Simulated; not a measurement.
# K2Cd8P5As, PBE: a self-consistent calculation at fixed positions

Program: an electronic-structure code (development build), plane waves with its own PAW datasets. The cell is a crystal's, with a point defect. It was generated, and needn't be a real material.

## Input

Lengths are in Å, energies in eV and positions fractional. Keys for the starting density, mixing and convergence are left out.

```yaml
crystal:
  lattice:
    - [6.634027, 3.87021, -0.050184]
    - [-2.233509, 3.908604, 0.010756]
    - [-2.304971, 1.295255, 12.02851]
  atoms:
    - { symbol: K, position: [0.25335, 0.2546, 0.489897] }
    - { symbol: K, position: [0.753972, 0.751687, 0.498103] }
    - { symbol: Cd, position: [0.047184, 0.870258, 0.2678] }
    - { symbol: Cd, position: [0.543268, 0.371137, 0.271034] }
    - { symbol: Cd, position: [0.460528, 0.648397, 0.727959] }
    - { symbol: Cd, position: [0.95485, 0.118866, 0.73256] }
    - { symbol: Cd, position: [0.151167, 0.550819, 0.913072] }
    - { symbol: Cd, position: [0.654472, 0.058306, 0.902768] }
    - { symbol: Cd, position: [0.352756, 0.941461, 0.100765] }
    - { symbol: Cd, position: [0.847706, 0.445541, 0.093677] }
    - { symbol: P, position: [0.120297, 0.650568, 0.682868] }
    - { symbol: As, position: [0.619934, 0.132711, 0.687366] }
    - { symbol: P, position: [0.387802, 0.843223, 0.305071] }
    - { symbol: P, position: [0.88668, 0.335013, 0.311827] }
    - { symbol: P, position: [0.00198, 0.996761, 0.997136] }
    - { symbol: P, position: [0.503142, 0.494567, 0.002428] }
kpoints:
  mp_grid: { grid: [3, 4, 2], shift: [0.0, 0.0, 0.5] }
magnetization:
  spin_polarized: false
scf:
  occupations: { method: fermi_dirac }
hamiltonian:
  pseudopotentials: { kind: paw }
  xc: pbe
total_charge: -2
basis:
  ecutwfc: 420
```

## Result

- Free energy: -77730.5758 eV per cell, -4858.1610 eV per atom (its zero depends on the PAW datasets)
- Energy extrapolated to zero smearing: -77730.5016 eV per cell
- Valence electrons: 220
- k-points at the start of the run: 12
- Spin: not polarised

Electrons near each atom are the smooth valence density's integral over a sphere (radii in Å: K 1.40, Cd 1.40, P 1.39, As 1.40). The spheres may overlap, only waves up to 11 Å⁻¹ are summed, and the values aren't ionic charges.

| Atom | Electrons |
|---|---|
| K 1 | 7.86 |
| K 2 | 7.86 |
| Cd 3 | 18.78 |
| Cd 4 | 18.80 |
| Cd 5 | 18.82 |
| Cd 6 | 18.79 |
| Cd 7 | 18.74 |
| Cd 8 | 18.77 |
| Cd 9 | 18.80 |
| Cd 10 | 18.76 |
| P 11 | 4.44 |
| As 12 | 14.25 |
| P 13 | 4.59 |
| P 14 | 4.49 |
| P 15 | 4.38 |
| P 16 | 4.37 |

Long-wave Fourier components of the smooth valence density, as its integral over the cell times exp(-iG·r), in electrons:

| h k l | d, Å | Re | Im |
|---|---|---|---|
| 0 0 1 | 12.014 | 36.2 | 7.30 |
| 1 0 0 | 7.626 | -7.48 | 7.42 |
| 1 0 -1 | 6.815 | 12.7 | 3.82 |
| 1 0 1 | 6.118 | -4.90 | -8.19 |
| 0 0 2 | 6.007 | -37.9 | -7.08 |
| 1 0 -2 | 5.017 | 3.19 | -10.7 |
| 1 0 2 | 4.468 | 10.4 | 0.90 |
| 0 1 1 | 4.428 | 1.61 | 10.3 |
| 0 1 0 | 4.421 | 8.18 | -4.89 |
| 0 0 3 | 4.005 | 22.1 | -3.49 |
| 0 1 2 | 3.932 | -10.8 | -1.67 |
| 0 1 -1 | 3.916 | -8.04 | -6.26 |
| 1 1 0 | 3.877 | 30.8 | 8.45 |
| 1 -1 -1 | 3.851 | 26.6 | 8.63 |

This state isn't known to be the ground state.
